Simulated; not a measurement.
# SrO6CuTe, PBE: a self-consistent calculation at fixed positions

Program: an electronic-structure code (development build), plane waves with its own PAW datasets. The cell is a known structure type with other elements put in, then strained and with its atoms displaced. It was generated, and needn't be a real material.

## Input

Lengths are in Å, energies in eV and positions fractional. Keys for the starting density, mixing and convergence are left out.

```yaml
crystal:
  lattice:
    - [2.445361, 4.45921, -0.03629]
    - [-2.46827, 4.472437, -0.048568]
    - [0.013099, -0.052264, 5.304924]
  atoms:
    - { symbol: Sr, position: [0.041132, 0.975532, 0.066959] }
    - { symbol: O, position: [0.395625, 0.636548, 0.27822] }
    - { symbol: O, position: [0.978419, 0.354841, 0.295155] }
    - { symbol: O, position: [0.56721, 0.054612, 0.326207] }
    - { symbol: O, position: [0.979273, 0.622747, 0.688481] }
    - { symbol: O, position: [0.657701, 0.386515, 0.719075] }
    - { symbol: O, position: [0.426056, 0.952548, 0.689271] }
    - { symbol: Cu, position: [0.70795, 0.623625, 0.502772] }
    - { symbol: Te, position: [0.32713, 0.333481, 0.495805] }
kpoints:
  mp_grid: { grid: [4, 4, 4], shift: [0.5, 0.0, 0.0] }
magnetization:
  spin_polarized: false
scf:
  occupations: { method: fermi_dirac }
  lower_state_search: "off"
hamiltonian:
  pseudopotentials: { kind: paw }
  xc: pbe
basis:
  ecutwfc: 420
```

## Result

- Free energy: -20544.1176 eV per cell, -2282.6797 eV per atom (its zero depends on the PAW datasets)
- Energy extrapolated to zero smearing: -20544.0545 eV per cell
- Valence electrons: 81
- k-points at the start of the run: 32
- Spin: not polarised

Electrons near each atom are the smooth valence density's integral over a sphere (radii in Å: Sr 1.40, O 0.95, Cu 1.40, Te 1.40). The spheres may overlap, only waves up to 11 Å⁻¹ are summed, and the values aren't ionic charges.

| Atom | Electrons |
|---|---|
| Sr 1 | 8.35 |
| O 2 | 5.70 |
| O 3 | 5.83 |
| O 4 | 6.13 |
| O 5 | 5.80 |
| O 6 | 5.60 |
| O 7 | 5.67 |
| Cu 8 | 21.08 |
| Te 9 | 15.97 |

Long-wave Fourier components of the smooth valence density, as its integral over the cell times exp(-iG·r), in electrons:

| h k l | d, Å | Re | Im |
|---|---|---|---|
| 0 0 1 | 5.304 | -33.3 | -3.05 |
| 1 1 0 | 4.465 | -11.8 | -8.93 |
| 0 1 0 | 4.314 | -15.2 | 2.07 |
| 1 0 0 | 4.295 | -9.56 | 6.12 |
| 1 1 -1 | 3.449 | 21.1 | 7.88 |
| 1 1 1 | 3.384 | 20.8 | 0.65 |
| 0 1 -1 | 3.370 | 22.9 | 1.70 |
| 1 0 -1 | 3.346 | 18.8 | -6.50 |
| 1 0 1 | 3.330 | 10.7 | -8.63 |
| 0 1 1 | 3.325 | 16.9 | -3.87 |
| 0 0 2 | 2.652 | 5.07 | -3.18 |
| 1 2 0 | 2.552 | 14.3 | 5.95 |
| 2 1 0 | 2.540 | 17.3 | -3.78 |
| 1 -1 0 | 2.457 | 8.86 | -8.22 |

This state isn't known to be the ground state.
